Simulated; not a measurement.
# S2C2, r2SCAN: a self-consistent calculation at fixed positions

Program: an electronic-structure code (development build), plane waves with its own PAW datasets. The cell is a known structure type with other elements put in, at an estimated volume. It was generated, and needn't be a real material.

## Input

Lengths are in Å, energies in eV and positions fractional. Keys for the starting density, mixing and convergence are left out.

```yaml
crystal:
  lattice:
    - [0.0, 3.918882, 0.0]
    - [3.398072, -1.959441, 0.0]
    - [1.131037, 1.959441, -6.396691]
  atoms:
    - { symbol: S, position: [0.0, 0.0, 0.0] }
    - { symbol: S, position: [0.0, 0.5, 0.5] }
    - { symbol: C, position: [0.5, 0.75, 0.75] }
    - { symbol: C, position: [0.5, 0.25, 0.25] }
kpoints:
  mp_grid: { grid: [6, 5, 3], shift: [0.0, 0.5, 0.5] }
magnetization:
  spin_polarized: false
scf:
  occupations: { method: fermi_dirac, width: 0.0981 }
  lower_state_search: "off"
hamiltonian:
  pseudopotentials: { kind: paw }
  xc: r2scan
basis:
  ecutwfc: 500
```

## Result

- Free energy: -2301.1559 eV per cell, -575.2890 eV per atom (its zero depends on the PAW datasets)
- Energy extrapolated to zero smearing: -2301.1446 eV per cell
- Valence electrons: 20
- k-points at the start of the run: 46
- Spin: not polarised

Electrons near each atom are the smooth valence density's integral over a sphere (radii in Å: S 1.32, C 1.06). The spheres may overlap, only waves up to 11 Å⁻¹ are summed, and the values aren't ionic charges.

| Atom | Electrons |
|---|---|
| S 1 | 4.79 |
| S 2 | 4.79 |
| C 3 | 2.80 |
| C 4 | 2.80 |

Long-wave Fourier components of the smooth valence density, as the integral over the cell of the density times exp(-iG·r), in electrons:

| h k l | d, Å | Re | Im |
|---|---|---|---|
| 0 1 1 | 3.203 | 1.16 | 0.00 |
| 1 0 0 | 3.201 | 1.16 | 0.00 |
| 1 -1 1 | 3.201 | 1.16 | 0.00 |
| 0 0 2 | 3.198 | 1.16 | 0.00 |
| 0 1 -1 | 2.773 | 7.85 | 0.00 |
| 1 0 2 | 2.771 | 7.85 | 0.00 |
| 1 -1 -1 | 2.771 | 7.84 | 0.00 |
| 1 1 1 | 1.961 | 3.19 | 0.00 |
| 1 -2 0 | 1.961 | 3.19 | 0.00 |
| 2 -1 1 | 1.959 | 3.18 | 0.00 |
| 0 1 3 | 1.959 | 3.18 | 0.00 |
| 1 0 -2 | 1.959 | 3.18 | 0.00 |
| 1 -1 3 | 1.959 | 3.18 | 0.00 |
| 0 2 0 | 1.673 | -0.71 | 0.00 |

This state isn't known to be the ground state.
